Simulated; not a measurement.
# P2Y2, BLYP: a self-consistent calculation at fixed positions

Program: an electronic-structure code (development build), plane waves with its own PAW datasets. The cell is strained, with displaced atoms. It was generated, and needn't be a real material.

## Input

Lengths are in Å, energies in eV and positions fractional. Keys for the starting density, mixing and convergence are left out.

```yaml
crystal:
  lattice:
    - [-5.762355, 2.883136, 2.881692]
    - [2.881841, -7.0e-06, 2.883026]
    - [2.881271, 2.882759, 0.000564]
  atoms:
    - { symbol: P, position: [0.023231, 0.94444, 0.013295] }
    - { symbol: P, position: [0.539623, 0.529022, 0.461151] }
    - { symbol: "Y", position: [0.278517, 0.79739, 0.743767] }
    - { symbol: "Y", position: [0.769592, 0.213243, 0.293228] }
kpoints:
  mp_grid: { grid: [3, 5, 5], shift: [0.5, 0.5, 0.5] }
magnetization:
  spin_polarized: false
scf:
  occupations: { method: cold, width: 0.0852 }
  lower_state_search: "off"
hamiltonian:
  pseudopotentials: { kind: paw }
  xc: blyp
basis:
  ecutwfc: 420
```

## Result

- Free energy: -9248.3090 eV per cell, -2312.0773 eV per atom (its zero depends on the PAW datasets)
- Energy extrapolated to zero smearing: -9248.3090 eV per cell
- Valence electrons: 32
- k-points at the start of the run: 38
- Spin: not polarised

Electrons near each atom are the smooth valence density's integral over a sphere (radii in Å: P 1.39, Y 1.40). The spheres may overlap, only waves up to 11 Å⁻¹ are summed, and the values aren't ionic charges.

| Atom | Electrons |
|---|---|
| P 1 | 4.63 |
| P 2 | 4.68 |
| Y 3 | 8.83 |
| Y 4 | 8.89 |

Long-wave Fourier components of the smooth valence density, as its integral over the cell times exp(-iG·r), in electrons:

| h k l | d, Å | Re | Im |
|---|---|---|---|
| 1 0 0 | 6.656 | -0.41 | 0.51 |
| 0 1 0 | 3.477 | 3.10 | 1.23 |
| 0 0 1 | 3.476 | -1.83 | -0.63 |
| 1 -1 -1 | 3.476 | -1.10 | -0.26 |
| 1 -1 0 | 3.329 | -6.94 | 0.06 |
| 0 1 1 | 3.329 | -6.94 | 2.53 |
| 2 0 0 | 3.328 | -6.88 | 1.68 |
| 1 0 -1 | 3.328 | -7.13 | -0.89 |
| 1 0 1 | 2.883 | 13.0 | -3.00 |
| 1 1 0 | 2.883 | 12.7 | -2.14 |
| 2 -1 -1 | 2.881 | 12.8 | -3.39 |
| 1 1 1 | 2.646 | 1.20 | 0.05 |
| 2 -1 0 | 2.645 | -2.04 | 0.10 |
| 2 0 -1 | 2.644 | 2.19 | 0.26 |

This state isn't known to be the ground state.
